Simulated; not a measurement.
# Te3Sb2Ag2, r2SCAN: a self-consistent calculation at fixed positions

Program: an electronic-structure code (development build), plane waves with its own PAW datasets. The cell is a crystal's, with a point defect. It was generated, and needn't be a real material.

## Input

Lengths are in Å, energies in eV and positions fractional. Keys for the starting density, mixing and convergence are left out.

```yaml
crystal:
  lattice:
    - [4.396012, 0.002518, -6.211552]
    - [-0.005318, 4.400029, -0.005541]
    - [4.409865, -0.013155, 6.221347]
  atoms:
    - { symbol: Te, position: [0.001623, 0.050837, 0.020097] }
    - { symbol: Te, position: [0.54213, 0.027142, 0.486137] }
    - { symbol: Te, position: [0.493982, 0.442942, 0.039356] }
    - { symbol: Sb, position: [0.234628, 0.962902, 0.730175] }
    - { symbol: Sb, position: [0.759098, 0.950895, 0.257802] }
    - { symbol: Ag, position: [0.213537, 0.47543, 0.221846] }
    - { symbol: Ag, position: [0.703187, 0.514082, 0.711159] }
kpoints:
  mp_grid: { grid: [3, 4, 3], shift: [0.5, 0.0, 0.5] }
magnetization:
  spin_polarized: false
scf:
  occupations: { method: gaussian, width: 0.2021 }
  lower_state_search: "off"
hamiltonian:
  pseudopotentials: { kind: paw }
  xc: r2scan
basis:
  ecutwfc: 500
```

## Result

- Free energy: -49188.5431 eV per cell, -7026.9347 eV per atom (its zero depends on the PAW datasets)
- Energy extrapolated to zero smearing: -49188.5044 eV per cell
- Valence electrons: 116
- k-points at the start of the run: 19
- Spin: not polarised

Electrons near each atom are the smooth valence density's integral over a sphere (radii in Å: Te 1.40, Sb 1.40, Ag 1.40). The spheres may overlap, only waves up to 11 Å⁻¹ are summed, and the values aren't ionic charges.

| Atom | Electrons |
|---|---|
| Te 1 | 14.06 |
| Te 2 | 14.09 |
| Te 3 | 13.97 |
| Sb 4 | 12.78 |
| Sb 5 | 12.93 |
| Ag 6 | 17.95 |
| Ag 7 | 17.90 |

Long-wave Fourier components of the smooth valence density, as its integral over the cell times exp(-iG·r), in electrons:

| h k l | d, Å | Re | Im |
|---|---|---|---|
| 0 0 1 | 7.194 | 10.4 | -6.85 |
| 1 0 0 | 7.178 | -12.8 | 2.80 |
| 1 0 -1 | 6.216 | 21.9 | -4.85 |
| 1 0 1 | 4.403 | 6.84 | -14.1 |
| 0 1 0 | 4.400 | 3.21 | -5.14 |
| 0 1 -1 | 3.759 | -7.09 | -6.93 |
| 1 0 -2 | 3.753 | -7.72 | 1.87 |
| 1 -1 0 | 3.752 | 16.7 | 1.38 |
| 1 1 0 | 3.751 | 8.98 | 4.84 |
| 0 1 1 | 3.748 | -15.5 | -6.04 |
| 2 0 -1 | 3.747 | 10.1 | 10.8 |
| 0 0 2 | 3.597 | -14.9 | -19.0 |
| 1 1 -1 | 3.596 | -18.9 | -8.51 |
| 2 0 0 | 3.589 | -13.4 | -19.8 |

This state isn't known to be the ground state.
